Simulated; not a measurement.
# Ir2B2Ba, r2SCAN: a self-consistent calculation at fixed positions

Program: an electronic-structure code (development build), plane waves with its own PAW datasets. The cell is strained, with displaced atoms. It was generated, and needn't be a real material.

## Input

Lengths are in Å, energies in eV and positions fractional. Keys for the starting density, mixing and convergence are left out.

```yaml
crystal:
  lattice:
    - [-0.036059, 3.946076, 0.069619]
    - [4.081453, -0.036059, -0.008889]
    - [2.035581, 1.854101, -5.849935]
  atoms:
    - { symbol: Ir, position: [0.758138, 0.252283, 0.482279] }
    - { symbol: Ir, position: [0.241974, 0.755963, 0.512848] }
    - { symbol: B, position: [0.352126, 0.381116, 0.249748] }
    - { symbol: B, position: [0.641184, 0.626824, 0.766668] }
    - { symbol: Ba, position: [0.976501, 0.013045, 5.0e-05] }
kpoints:
  mp_grid: { grid: [5, 5, 3], shift: [0.0, 0.0, 0.0] }
magnetization:
  spin_polarized: false
scf:
  occupations: { method: tetrahedron }
  lower_state_search: "off"
hamiltonian:
  pseudopotentials: { kind: paw }
  xc: r2scan
basis:
  ecutwfc: 500
```

## Result

- Free energy: -30173.2010 eV per cell, -6034.6402 eV per atom (its zero depends on the PAW datasets)
- Valence electrons: 50
- k-points at the start of the run: 38
- Spin: not polarised

Electrons near each atom are the smooth valence density's integral over a sphere (radii in Å: Ir 1.40, B 1.15, Ba 1.40). The spheres may overlap, only waves up to 11 Å⁻¹ are summed, and the values aren't ionic charges.

| Atom | Electrons |
|---|---|
| Ir 1 | 15.79 |
| Ir 2 | 15.77 |
| B 3 | 2.36 |
| B 4 | 2.31 |
| Ba 5 | 7.40 |

Long-wave Fourier components of the smooth valence density, as its integral over the cell times exp(-iG·r), in electrons:

| h k l | d, Å | Re | Im |
|---|---|---|---|
| 0 0 1 | 5.878 | -21.7 | -0.47 |
| 0 1 1 | 3.860 | -0.34 | -0.18 |
| 0 1 0 | 3.851 | 2.60 | -0.35 |
| 1 0 0 | 3.779 | 3.89 | 0.68 |
| 1 0 1 | 3.700 | 2.94 | 0.81 |
| 0 0 2 | 2.939 | 19.7 | 0.86 |
| 1 -1 0 | 2.862 | -13.5 | 0.34 |
| 0 1 2 | 2.832 | 8.24 | -0.41 |
| 1 0 -1 | 2.829 | 1.92 | 0.62 |
| 0 1 -1 | 2.821 | 6.03 | -0.27 |
| 1 1 1 | 2.811 | -13.2 | 0.27 |
| 1 0 2 | 2.733 | 1.29 | 0.25 |
| 1 -1 -1 | 2.602 | 19.1 | 0.73 |
| 1 1 0 | 2.558 | 18.8 | -0.28 |

This state isn't known to be the ground state.
